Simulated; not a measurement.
# Zr7CeS4N8, a composed functional: a self-consistent calculation at fixed positions

Program: an electronic-structure code (development build), plane waves with its own PAW datasets. The cell is a crystal's, with a point defect. It was generated, and needn't be a real material.

## Input

Lengths are in Å, energies in eV and positions fractional. Keys for the starting density, mixing and convergence are left out.

```yaml
crystal:
  lattice:
    - [3.776598, 6.362056, -0.084301]
    - [-3.740912, 6.341453, -0.12109]
    - [1.921016, 3.07557, 6.636923]
  atoms:
    - { symbol: Zr, position: [0.195842, 0.337226, 0.283455] }
    - { symbol: Zr, position: [0.191611, 0.832948, 0.281437] }
    - { symbol: Ce, position: [0.699775, 0.335073, 0.289655], spin: 1.0 }
    - { symbol: Zr, position: [0.67642, 0.823286, 0.286733] }
    - { symbol: Zr, position: [0.315859, 0.153831, 0.716948] }
    - { symbol: Zr, position: [0.294926, 0.661467, 0.728726] }
    - { symbol: Zr, position: [0.815206, 0.169367, 0.704797] }
    - { symbol: Zr, position: [0.783579, 0.678183, 0.72632] }
    - { symbol: S, position: [0.985012, 0.005827, 0.022057] }
    - { symbol: S, position: [0.999591, 0.499242, 0.99556] }
    - { symbol: S, position: [0.473804, 0.008365, 0.023901] }
    - { symbol: S, position: [0.489461, 0.503023, 0.013067] }
    - { symbol: "N", position: [0.029592, 0.33065, 0.619594] }
    - { symbol: "N", position: [0.018189, 0.819789, 0.634024] }
    - { symbol: "N", position: [0.505469, 0.356913, 0.632035] }
    - { symbol: "N", position: [0.509783, 0.851662, 0.625382] }
    - { symbol: "N", position: [0.495488, 0.17495, 0.365956] }
    - { symbol: "N", position: [0.481785, 0.679686, 0.362277] }
    - { symbol: "N", position: [0.986969, 0.157253, 0.369396] }
    - { symbol: "N", position: [0.988201, 0.65569, 0.36654] }
kpoints:
  mp_grid: { grid: [3, 3, 3], shift: [0.0, 0.0, 0.5] }
magnetization:
  spin_polarized: true
scf:
  occupations: { method: cold, width: 0.0322 }
hamiltonian:
  pseudopotentials: { kind: paw }
  xc: { exchange: { rpbe: 0.46, rpw86: 0.54 }, correlation: pbesol }
total_charge: -1
basis:
  ecutwfc: 420
```

## Result

- Free energy: -42912.5157 eV per cell, -2145.6258 eV per atom (its zero depends on the PAW datasets)
- Energy extrapolated to zero smearing: -42912.5153 eV per cell
- Valence electrons: 161
- k-points at the start of the run: 14
- Spin: collinear
- Total spin moment of the cell: about 0.7 μB

Electrons near each atom are the smooth valence density's integral over a sphere (radii in Å: Zr 1.40, Ce 1.40, S 1.32, N 1.02). The spheres may overlap, only waves up to 11 Å⁻¹ are summed, and the values aren't ionic charges. The spin moments are the program's own, from other spheres that don't overlap.

| Atom | Electrons | Spin moment, μB |
|---|---|---|
| Zr 1 | 10.12 | 0.01 |
| Zr 2 | 10.10 | 0.02 |
| Ce 3 | 9.80 | 0.30 |
| Zr 4 | 10.19 | 0.01 |
| Zr 5 | 10.12 | 0.01 |
| Zr 6 | 10.09 | 0.01 |
| Zr 7 | 10.00 | 0.01 |
| Zr 8 | 9.97 | 0.03 |
| S 9 | 5.48 | 0.00 |
| S 10 | 5.49 | 0.00 |
| S 11 | 5.50 | 0.00 |
| S 12 | 5.49 | 0.00 |
| N 13 | 4.89 | 0.01 |
| N 14 | 4.90 | 0.00 |
| N 15 | 4.97 | 0.00 |
| N 16 | 4.99 | 0.01 |
| N 17 | 4.93 | -0.01 |
| N 18 | 5.03 | 0.00 |
| N 19 | 4.99 | 0.00 |
| N 20 | 4.90 | 0.00 |

Long-wave Fourier components of the smooth valence density, as its integral over the cell times exp(-iG·r), in electrons:

| h k l | d, Å | Re | Im |
|---|---|---|---|
| 0 0 1 | 6.676 | -21.9 | -1.79 |
| 0 1 0 | 6.452 | -0.12 | 1.25 |
| 1 0 0 | 5.851 | -1.14 | -2.16 |
| 1 0 1 | 5.816 | -0.18 | -1.05 |
| 1 1 0 | 5.806 | -0.83 | -1.61 |
| 1 1 1 | 5.664 | -1.32 | 0.17 |
| 0 1 -1 | 4.698 | -0.77 | 1.55 |
| 0 1 1 | 4.583 | -0.60 | 0.82 |
| 1 1 -1 | 3.701 | 1.28 | -0.08 |
| 2 1 1 | 3.697 | -0.95 | -0.41 |
| 1 0 -1 | 3.683 | 0.60 | -0.74 |
| 1 0 2 | 3.656 | 1.26 | 1.73 |
| 1 -1 1 | 3.627 | 1.59 | -0.77 |
| 1 -1 0 | 3.609 | 0.28 | 1.93 |

This state isn't known to be the ground state. An open f shell has many self-consistent states, and a run often ends in a higher one.
